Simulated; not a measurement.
# P2Li6, HSE06: a self-consistent calculation at fixed positions

Program: an electronic-structure code (development build), plane waves with its own PAW datasets. The cell is a known structure type with other elements put in, then strained and with its atoms displaced. It was generated, and needn't be a real material.

## Input

Lengths are in Å, energies in eV and positions fractional. Keys for the starting density, mixing and convergence are left out.

```yaml
crystal:
  lattice:
    - [1.99727, 3.529859, 0.081639]
    - [-2.197392, 3.645399, -0.146367]
    - [0.40591, -0.06653, 7.76037]
  atoms:
    - { symbol: P, position: [0.31693, 0.313398, 0.257081] }
    - { symbol: P, position: [0.729801, 0.615781, 0.762868] }
    - { symbol: Li, position: [0.007954, 0.026199, 0.261086] }
    - { symbol: Li, position: [0.981952, 0.037601, 0.766261] }
    - { symbol: Li, position: [0.335794, 0.31358, 0.612295] }
    - { symbol: Li, position: [0.732902, 0.638164, 0.098918] }
    - { symbol: Li, position: [0.31836, 0.416191, 0.89163] }
    - { symbol: Li, position: [0.657282, 0.687518, 0.418698] }
kpoints:
  mp_grid: { grid: [3, 3, 2], shift: [0, 0, 0] }
magnetization:
  spin_polarized: false
scf:
  occupations: { method: cold, width: 0.1642 }
hamiltonian:
  pseudopotentials: { kind: paw }
  xc: hse06
basis:
  ecutwfc: 420
```

## Result

The hybrid ran on the mesh above. Its free energy and density were then corrected to a 5×5×3 mesh, by adding the change that a PBE run showed between the two meshes.

- Free energy: -2745.8409 eV per cell, -343.2301 eV per atom (its zero depends on the PAW datasets)
- Valence electrons: 28
- k-points at the start of the run: 10
- Spin: not polarised

Electrons near each atom are the smooth valence density's integral over a sphere (radii in Å: P 1.39, Li 1.40). The spheres may overlap, only waves up to 11 Å⁻¹ are summed, and the values aren't ionic charges.

| Atom | Electrons |
|---|---|
| P 1 | 4.54 |
| P 2 | 4.62 |
| Li 3 | 3.15 |
| Li 4 | 3.13 |
| Li 5 | 2.87 |
| Li 6 | 2.81 |
| Li 7 | 2.95 |
| Li 8 | 2.74 |

Long-wave Fourier components of the smooth valence density, as its integral over the cell times exp(-iG·r), in electrons:

| h k l | d, Å | Re | Im |
|---|---|---|---|
| 0 0 1 | 7.726 | 0.14 | 0.50 |
| 0 0 2 | 3.863 | -7.54 | 1.26 |
| 0 1 0 | 3.694 | -3.86 | -1.04 |
| 1 1 0 | 3.583 | -3.24 | -0.48 |
| 1 0 0 | 3.524 | -0.50 | 0.48 |
| 0 1 -1 | 3.471 | -1.00 | 1.91 |
| 1 0 1 | 3.311 | 0.44 | 0.49 |
| 1 1 -1 | 3.267 | 1.22 | -0.42 |
| 1 1 1 | 3.235 | -0.06 | 1.07 |
| 0 1 1 | 3.209 | -0.84 | -0.89 |
| 1 0 -1 | 3.110 | 0.98 | 0.27 |
| 0 1 -2 | 2.814 | -2.10 | 1.95 |
| 1 0 2 | 2.718 | -3.32 | 0.58 |
| 1 1 -2 | 2.645 | -2.82 | -1.41 |

This state isn't known to be the ground state.
